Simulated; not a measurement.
# Lu2Cl2O4H4, PBE: a self-consistent calculation at fixed positions

Program: an electronic-structure code (development build), plane waves with its own PAW datasets. The cell matches entry 4315699 of the Crystallography Open Database, at 0.998 times its volume per atom.

## Input

Lengths are in Å, energies in eV and positions fractional. Keys for the starting density, mixing and convergence are left out.

```yaml
crystal:
  lattice:
    - [6.179645, 0.0, 0.0]
    - [0.0, 3.510883, 0.0]
    - [-1.68519, 0.0, 6.326294]
  atoms:
    - { symbol: Lu, position: [0.27931, 0.25, 0.10637] }
    - { symbol: Lu, position: [0.72069, 0.75, 0.89363] }
    - { symbol: Cl, position: [0.2271, 0.75, 0.4222] }
    - { symbol: Cl, position: [0.7729, 0.25, 0.5778] }
    - { symbol: O, position: [0.1052, 0.75, 0.906] }
    - { symbol: O, position: [0.8948, 0.25, 0.094] }
    - { symbol: H, position: [0.131, 0.75, 0.7645] }
    - { symbol: H, position: [0.869, 0.25, 0.2355] }
    - { symbol: O, position: [0.5412, 0.75, 0.1582] }
    - { symbol: O, position: [0.4588, 0.25, 0.8418] }
    - { symbol: H, position: [0.6442, 0.75, 0.2996] }
    - { symbol: H, position: [0.3558, 0.25, 0.7004] }
kpoints:
  mp_grid: { grid: [3, 5, 3], shift: [0.5, 0.5, 0.5] }
magnetization:
  spin_polarized: false
scf:
  occupations: { method: fermi_dirac }
  lower_state_search: "off"
hamiltonian:
  pseudopotentials: { kind: paw }
  xc: pbe
basis:
  ecutwfc: 420
```

## Result

- Free energy: -33971.5878 eV per cell, -2830.9656 eV per atom (its zero depends on the PAW datasets)
- Energy extrapolated to zero smearing: -33971.5878 eV per cell
- Valence electrons: 92
- k-points at the start of the run: 15
- Spin: not polarised

Electrons near each atom are the smooth valence density's integral over a sphere (radii in Å: Lu 1.40, Cl 1.28, O 0.95, H 0.66). The spheres may overlap, only waves up to 11 Å⁻¹ are summed, and the values aren't ionic charges.

| Atom | Electrons |
|---|---|
| Lu 1 | 22.92 |
| Lu 2 | 22.92 |
| Cl 3 | 6.26 |
| Cl 4 | 6.26 |
| O 5 | 5.90 |
| O 6 | 5.90 |
| H 7 | 1.02 |
| H 8 | 1.02 |
| O 9 | 5.89 |
| O 10 | 5.89 |
| H 11 | 1.02 |
| H 12 | 1.02 |

Long-wave Fourier components of the smooth valence density, as its integral over the cell times exp(-iG·r), in electrons:

| h k l | d, Å | Re | Im |
|---|---|---|---|
| 0 0 1 | 6.326 | 39.8 | 0.00 |
| 1 0 0 | 5.971 | -8.30 | 0.00 |
| 1 0 -1 | 5.038 | 17.0 | 0.00 |
| 1 0 1 | 3.873 | -25.7 | 0.00 |
| 0 0 2 | 3.163 | 10.4 | 0.00 |
| 1 0 -2 | 3.151 | 25.6 | 0.00 |
| 0 1 1 | 3.070 | -15.5 | 0.00 |
| 0 1 -1 | 3.070 | 15.5 | 0.00 |
| 1 1 0 | 3.026 | -23.6 | 0.00 |
| 1 -1 0 | 3.026 | 23.6 | 0.00 |
| 2 0 -1 | 3.016 | -20.9 | 0.00 |
| 2 0 0 | 2.986 | -28.9 | 0.00 |
| 1 1 -1 | 2.880 | -20.1 | 0.00 |
| 1 -1 -1 | 2.880 | 20.1 | 0.00 |

This state isn't known to be the ground state.
